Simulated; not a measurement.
# Cs2Cl6Re2, a composed functional: a self-consistent calculation at fixed positions

Program: an electronic-structure code (development build), plane waves with its own PAW datasets. The cell is a known structure type with other elements put in, then strained and with its atoms displaced. It was generated, and needn't be a real material.

## Input

Lengths are in Å, energies in eV and positions fractional. Keys for the starting density, mixing and convergence are left out.

```yaml
crystal:
  lattice:
    - [3.543068, 6.504692, -0.050879]
    - [-3.717068, 6.605151, 0.178022]
    - [-0.190804, 0.061188, 6.321462]
  atoms:
    - { symbol: Cs, position: [0.32782, 0.333715, 0.767639] }
    - { symbol: Cs, position: [0.687893, 0.662646, 0.267866] }
    - { symbol: Cl, position: [0.144246, 0.169851, 0.222124] }
    - { symbol: Cl, position: [0.861551, 0.308413, 0.763377] }
    - { symbol: Cl, position: [0.712738, 0.132303, 0.224521] }
    - { symbol: Cl, position: [0.82109, 0.857011, 0.730301] }
    - { symbol: Cl, position: [0.181993, 0.677814, 0.260635] }
    - { symbol: Cl, position: [0.316662, 0.838143, 0.736432] }
    - { symbol: Re, position: [0.983593, 0.001011, 0.003701] }
    - { symbol: Re, position: [0.971606, 0.031591, 0.486179] }
kpoints:
  mp_grid: { grid: [3, 3, 3], shift: [0.5, 0.0, 0.0] }
magnetization:
  spin_polarized: false
scf:
  occupations: { method: gaussian, width: 0.0382 }
  lower_state_search: "off"
hamiltonian:
  pseudopotentials: { kind: paw }
  xc:
    exchange: { pbe: { weight: 1.0, kappa: 0.518, mu: 0.1523 } }
    correlation: pbesol
basis:
  ecutwfc: 420
```

## Result

- Free energy: -39169.7990 eV per cell, -3916.9799 eV per atom (its zero depends on the PAW datasets)
- Energy extrapolated to zero smearing: -39169.7914 eV per cell
- Valence electrons: 90
- k-points at the start of the run: 14
- Spin: not polarised

Electrons near each atom are the smooth valence density's integral over a sphere (radii in Å: Cs 1.40, Cl 1.28, Re 1.40). The spheres may overlap, only waves up to 11 Å⁻¹ are summed, and the values aren't ionic charges.

| Atom | Electrons |
|---|---|
| Cs 1 | 6.66 |
| Cs 2 | 6.66 |
| Cl 3 | 6.18 |
| Cl 4 | 6.22 |
| Cl 5 | 6.46 |
| Cl 6 | 6.16 |
| Cl 7 | 6.17 |
| Cl 8 | 6.16 |
| Re 9 | 13.53 |
| Re 10 | 13.42 |

Long-wave Fourier components of the smooth valence density, as its integral over the cell times exp(-iG·r), in electrons:

| h k l | d, Å | Re | Im |
|---|---|---|---|
| 1 1 0 | 6.552 | 26.9 | 0.51 |
| 0 1 0 | 6.414 | 27.8 | -2.75 |
| 0 0 1 | 6.311 | 0.87 | -1.28 |
| 1 0 0 | 6.273 | 28.5 | 3.99 |
| 0 1 1 | 4.648 | 2.38 | -2.57 |
| 1 1 1 | 4.587 | -0.96 | -0.63 |
| 1 0 -1 | 4.551 | -1.60 | 1.07 |
| 1 1 -1 | 4.505 | 1.19 | 3.22 |
| 0 1 -1 | 4.363 | -0.91 | -1.16 |
| 1 0 1 | 4.354 | 2.46 | -3.69 |
| 1 2 0 | 3.785 | 19.5 | 0.27 |
| 2 1 0 | 3.699 | 18.9 | 0.49 |
| 1 -1 0 | 3.624 | 18.5 | 8.95 |
| 1 2 1 | 3.317 | 0.25 | 1.70 |

This state isn't known to be the ground state.
